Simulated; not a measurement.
# Zn2Al4O8, LDA: a self-consistent calculation at fixed positions

Program: an electronic-structure code (development build), plane waves with its own PAW datasets. The cell is a slab in vacuum. It was generated, and needn't be a real material.

## Input

Lengths are in Å, energies in eV and positions fractional. Keys for the starting density, mixing and convergence are left out.

```yaml
crystal:
  lattice:
    - [5.659426, 0.0, 0.0]
    - [2.860424, 4.854632, 0.0]
    - [0.0, 0.0, 19.89655316]
  atoms:
    - { symbol: Zn, position: [0.403565, 0.472725, 0.59665399] }
    - { symbol: Zn, position: [0.105735, 0.1175, 0.55178317] }
    - { symbol: Al, position: [0.630605, 0.61145, 0.46470632] }
    - { symbol: Al, position: [0.120822, 0.565101, 0.45766083] }
    - { symbol: Al, position: [0.746092, 0.762378, 0.57657765] }
    - { symbol: Al, position: [0.584271, 0.095988, 0.45763406] }
    - { symbol: O, position: [0.25896, 0.297166, 0.40667857] }
    - { symbol: O, position: [0.449063, 0.932076, 0.5105302] }
    - { symbol: O, position: [0.430443, 0.434508, 0.50879384] }
    - { symbol: O, position: [0.945068, 0.466087, 0.51481934] }
    - { symbol: O, position: [0.732118, 0.300034, 0.40334601] }
    - { symbol: O, position: [0.883102, 0.958954, 0.52766705] }
    - { symbol: O, position: [0.351111, 0.698906, 0.41529419] }
    - { symbol: O, position: [0.765339, 0.779428, 0.41435169] }
kpoints:
  mp_grid: { grid: [4, 4, 1], shift: [0.0, 0.5, 0.0] }
magnetization:
  spin_polarized: false
scf:
  occupations: { method: fermi_dirac }
hamiltonian:
  pseudopotentials: { kind: paw }
  xc: lda
basis:
  ecutwfc: 420
```

## Result

- Free energy: -12985.6538 eV per cell, -927.5467 eV per atom (its zero depends on the PAW datasets)
- Energy extrapolated to zero smearing: -12985.5583 eV per cell
- Valence electrons: 84
- k-points at the start of the run: 8
- Spin: not polarised

Electrons near each atom are the smooth valence density's integral over a sphere (radii in Å: Zn 1.40, Al 1.40, O 0.95). The spheres may overlap, only waves up to 11 Å⁻¹ are summed, and the values aren't ionic charges.

| Atom | Electrons |
|---|---|
| Zn 1 | 11.51 |
| Zn 2 | 11.94 |
| Al 3 | 4.88 |
| Al 4 | 4.62 |
| Al 5 | 2.69 |
| Al 6 | 4.15 |
| O 7 | 5.65 |
| O 8 | 5.89 |
| O 9 | 5.87 |
| O 10 | 5.91 |
| O 11 | 5.37 |
| O 12 | 5.70 |
| O 13 | 5.53 |
| O 14 | 5.81 |

Long-wave Fourier components of the smooth valence density, as its integral over the cell times exp(-iG·r), in electrons:

| h k l | d, Å | Re | Im |
|---|---|---|---|
| 0 0 1 | 19.897 | -75.6 | -1.01 |
| 0 0 2 | 9.948 | 53.9 | 0.86 |
| 0 0 3 | 6.632 | -26.6 | 1.34 |
| 0 0 4 | 4.974 | 2.95 | -5.72 |
| 1 1 0 | 4.903 | 4.28 | 1.15 |
| 1 0 0 | 4.876 | -6.24 | -7.26 |
| 0 1 0 | 4.855 | -7.77 | -5.81 |
| 1 1 1 | 4.761 | -3.76 | 4.14 |
| 1 1 -1 | 4.761 | -2.38 | -4.45 |
| 1 0 1 | 4.736 | 9.40 | 6.77 |
| 1 0 -1 | 4.736 | -0.25 | 5.95 |
| 0 1 1 | 4.716 | 7.63 | 4.65 |
| 0 1 -1 | 4.716 | 3.68 | 5.48 |
| 1 1 2 | 4.398 | 0.38 | -9.43 |

This state isn't known to be the ground state.
